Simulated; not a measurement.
# Se6B2Tl2, BLYP: a self-consistent calculation at fixed positions

Program: an electronic-structure code (development build), plane waves with its own PAW datasets. The cell is strained, with displaced atoms. It was generated, and needn't be a real material.

## Input

Lengths are in Å, energies in eV and positions fractional. Keys for the starting density, mixing and convergence are left out.

```yaml
crystal:
  lattice:
    - [-2.794833, -0.014556, 6.388633]
    - [6.111864, 0.084545, 0.025344]
    - [1.741529, 5.993873, 3.230033]
  atoms:
    - { symbol: Se, position: [0.06928, 0.091004, 0.877262] }
    - { symbol: Se, position: [0.955932, 0.466319, 0.147343] }
    - { symbol: B, position: [0.722332, 0.819592, 0.054611] }
    - { symbol: B, position: [0.774323, 0.349234, 0.961299] }
    - { symbol: Se, position: [0.564749, 0.993581, 0.09755] }
    - { symbol: Se, position: [0.641837, 0.577537, 0.893887] }
    - { symbol: Se, position: [0.71247, 0.625298, 0.32009] }
    - { symbol: Se, position: [0.021846, 0.393782, 0.63329] }
    - { symbol: Tl, position: [0.102511, 0.098149, 0.360152] }
    - { symbol: Tl, position: [0.448675, 0.935635, 0.649751] }
kpoints:
  mp_grid: { grid: [3, 4, 3], shift: [0.5, 0.5, 0.5] }
magnetization:
  spin_polarized: false
scf:
  occupations: { method: fermi_dirac }
  lower_state_search: "off"
hamiltonian:
  pseudopotentials: { kind: paw }
  xc: blyp
basis:
  ecutwfc: 420
```

## Result

- Free energy: -56137.7330 eV per cell, -5613.7733 eV per atom (its zero depends on the PAW datasets)
- Energy extrapolated to zero smearing: -56137.7316 eV per cell
- Valence electrons: 128
- k-points at the start of the run: 18
- Spin: not polarised

Electrons near each atom are the smooth valence density's integral over a sphere (radii in Å: Se 1.40, B 1.15, Tl 1.40). The spheres may overlap, only waves up to 11 Å⁻¹ are summed, and the values aren't ionic charges.

| Atom | Electrons |
|---|---|
| Se 1 | 15.18 |
| Se 2 | 15.05 |
| B 3 | 3.52 |
| B 4 | 3.17 |
| Se 5 | 15.70 |
| Se 6 | 15.26 |
| Se 7 | 15.24 |
| Se 8 | 15.04 |
| Tl 9 | 11.19 |
| Tl 10 | 11.14 |

Long-wave Fourier components of the smooth valence density, as its integral over the cell times exp(-iG·r), in electrons:

| h k l | d, Å | Re | Im |
|---|---|---|---|
| 0 0 1 | 5.957 | 17.6 | -2.94 |
| 1 0 1 | 5.656 | 7.73 | 16.3 |
| 1 0 0 | 5.620 | 13.5 | 21.2 |
| 1 -1 0 | 5.416 | 2.29 | 5.19 |
| 0 1 1 | 5.131 | 9.86 | 6.14 |
| 0 1 0 | 5.019 | -3.62 | -3.71 |
| 1 -1 -1 | 4.050 | 10.4 | -3.59 |
| 1 -1 1 | 3.966 | -6.61 | -0.49 |
| 1 1 1 | 3.573 | 8.43 | 12.2 |
| 1 0 2 | 3.386 | -10.9 | 2.29 |
| 1 0 -1 | 3.363 | -19.4 | 12.2 |
| 2 -1 0 | 3.301 | 14.0 | 12.3 |
| 0 1 2 | 3.285 | 1.71 | -1.63 |
| 2 -1 1 | 3.284 | -14.5 | -8.88 |

This state isn't known to be the ground state.
